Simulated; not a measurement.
# Ag5Eu, a composed functional +U: a self-consistent calculation at fixed positions

Program: an electronic-structure code (development build), plane waves with its own PAW datasets. The cell is a slab in vacuum. It was generated, and needn't be a real material.

## Input

Lengths are in Å, energies in eV and positions fractional. Keys for the starting density, mixing and convergence are left out.

```yaml
crystal:
  lattice:
    - [5.632511, 0.0, 0.0]
    - [0.225881, 4.811987, 0.0]
    - [0.0, 0.0, 17.536572]
  atoms:
    - { symbol: Ag, position: [0.220829, 0.980201, 0.266095] }
    - { symbol: Ag, position: [0.21814, 0.992235, 0.06988] }
    - { symbol: Ag, position: [0.959062, 0.523638, 0.014696] }
    - { symbol: Ag, position: [0.466731, 0.492966, 0.025117] }
    - { symbol: Ag, position: [0.202417, 0.494652, 0.175266] }
    - { symbol: Eu, position: [0.71136, 0.975844, 0.165076] }
kpoints:
  mp_grid: { grid: [3, 4, 1], shift: [0.5, 0.0, 0.0] }
magnetization:
  spin_polarized: true
scf:
  occupations: { method: methfessel_paxton, width: 0.0238 }
hamiltonian:
  pseudopotentials: { kind: paw }
  xc: { exchange: r2scan, correlation: pbesol }
  hubbard:
    projectors: all-electron-ortho-atomic
    sites: [{ species: Eu, l: f, u_eff: 2.66 }]
basis:
  ecutwfc: 500
```

## Result

- Free energy: -46849.6901 eV per cell, -7808.2817 eV per atom (its zero depends on the PAW datasets)
- Energy extrapolated to zero smearing: -46849.6900 eV per cell
- Valence electrons: 112
- k-points at the start of the run: 7
- Spin: collinear
- Total spin moment of the cell: about 7.3 μB

Electrons near each atom are the smooth valence density's integral over a sphere (radii in Å: Ag 1.40, Eu 1.40). The spheres may overlap, only waves up to 11 Å⁻¹ are summed, and the values aren't ionic charges. The spin moments are the program's own, from other spheres that don't overlap.

| Atom | Electrons | Spin moment, μB |
|---|---|---|
| Ag 1 | 17.95 | 0.00 |
| Ag 2 | 18.01 | 0.00 |
| Ag 3 | 17.94 | 0.01 |
| Ag 4 | 17.97 | 0.01 |
| Ag 5 | 17.96 | 0.01 |
| Eu 6 | 14.75 | 6.99 |

Eigenvalues of the Hubbard occupation matrices (spin up; spin down):

- Eu 6 4f: 0.99 1.00 1.00 1.00 1.00 1.00 1.00; 0.00 0.00 0.00 0.00 0.00 0.00 0.00

Long-wave Fourier components of the smooth valence density, as its integral over the cell times exp(-iG·r), in electrons:

| h k l | d, Å | Re | Im |
|---|---|---|---|
| 0 0 1 | 17.537 | 69.2 | -62.3 |
| 0 0 2 | 8.768 | 10.6 | -47.4 |
| 0 0 3 | 5.846 | 9.81 | -10.4 |
| 1 0 0 | 5.626 | 7.80 | -34.7 |
| 1 0 1 | 5.357 | -23.0 | -17.5 |
| 1 0 -1 | 5.357 | 29.2 | -7.73 |
| 0 1 0 | 4.812 | -3.06 | 5.91 |
| 1 0 2 | 4.735 | -12.3 | 8.44 |
| 1 0 -2 | 4.735 | 8.69 | 10.3 |
| 0 1 1 | 4.641 | -15.4 | -12.2 |
| 0 1 -1 | 4.641 | -22.6 | 18.0 |
| 0 0 4 | 4.384 | 27.0 | -10.8 |
| 0 1 2 | 4.218 | -29.6 | 0.10 |
| 0 1 -2 | 4.218 | -32.8 | -0.87 |

This state isn't known to be the ground state.
